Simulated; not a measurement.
# BPrPt3, PBEsol: a self-consistent calculation at fixed positions

Program: an electronic-structure code (development build), plane waves with its own PAW datasets. The cell is a known structure type with other elements put in, then strained and with its atoms displaced. It was generated, and needn't be a real material.

## Input

Lengths are in Å, energies in eV and positions fractional. Keys for the starting density, mixing and convergence are left out.

```yaml
crystal:
  lattice:
    - [4.247177, 0.034274, -0.017297]
    - [0.034274, 4.284075, 0.011121]
    - [-0.017297, 0.011121, 4.219454]
  atoms:
    - { symbol: B, position: [0.542928, 0.497386, 0.489666] }
    - { symbol: Pr, position: [0.033155, 0.99117, 0.014496] }
    - { symbol: Pt, position: [0.953964, 0.508997, 0.532944] }
    - { symbol: Pt, position: [0.462087, 0.964919, 0.455443] }
    - { symbol: Pt, position: [0.523994, 0.472717, 0.972725] }
kpoints:
  mp_grid: { grid: [4, 4, 4], shift: [0.5, 0.0, 0.5] }
magnetization:
  spin_polarized: false
scf:
  occupations: { method: fermi_dirac }
  lower_state_search: "off"
hamiltonian:
  pseudopotentials: { kind: paw }
  xc: pbesol
basis:
  ecutwfc: 420
```

## Result

- Free energy: -44146.8181 eV per cell, -8829.3636 eV per atom (its zero depends on the PAW datasets)
- Energy extrapolated to zero smearing: -44146.6103 eV per cell
- Valence electrons: 70
- k-points at the start of the run: 32
- Spin: not polarised

Electrons near each atom are the smooth valence density's integral over a sphere (radii in Å: B 1.15, Pr 1.40, Pt 1.40). The spheres may overlap, only waves up to 11 Å⁻¹ are summed, and the values aren't ionic charges.

| Atom | Electrons |
|---|---|
| B 1 | 4.03 |
| Pr 2 | 10.64 |
| Pt 3 | 17.50 |
| Pt 4 | 17.29 |
| Pt 5 | 17.31 |

Long-wave Fourier components of the smooth valence density, as its integral over the cell times exp(-iG·r), in electrons:

| h k l | d, Å | Re | Im |
|---|---|---|---|
| 0 1 0 | 4.284 | -7.72 | 1.88 |
| 1 0 0 | 4.247 | -7.71 | 1.59 |
| 0 0 1 | 4.219 | -6.95 | 0.48 |
| 1 1 0 | 3.040 | -2.60 | -8.52 |
| 0 1 1 | 3.014 | -2.33 | -11.9 |
| 1 0 -1 | 3.006 | -2.16 | -3.37 |
| 0 1 -1 | 2.998 | -4.11 | 3.03 |
| 1 -1 0 | 2.992 | -4.11 | -9.23 |
| 1 0 1 | 2.981 | -5.62 | 2.26 |
| 1 1 -1 | 2.469 | 28.3 | 4.13 |
| 1 1 1 | 2.464 | 26.6 | 7.12 |
| 1 -1 -1 | 2.452 | 26.4 | -2.12 |
| 1 -1 1 | 2.430 | 27.9 | 1.37 |
| 0 2 0 | 2.142 | 23.7 | 4.97 |

This state isn't known to be the ground state.
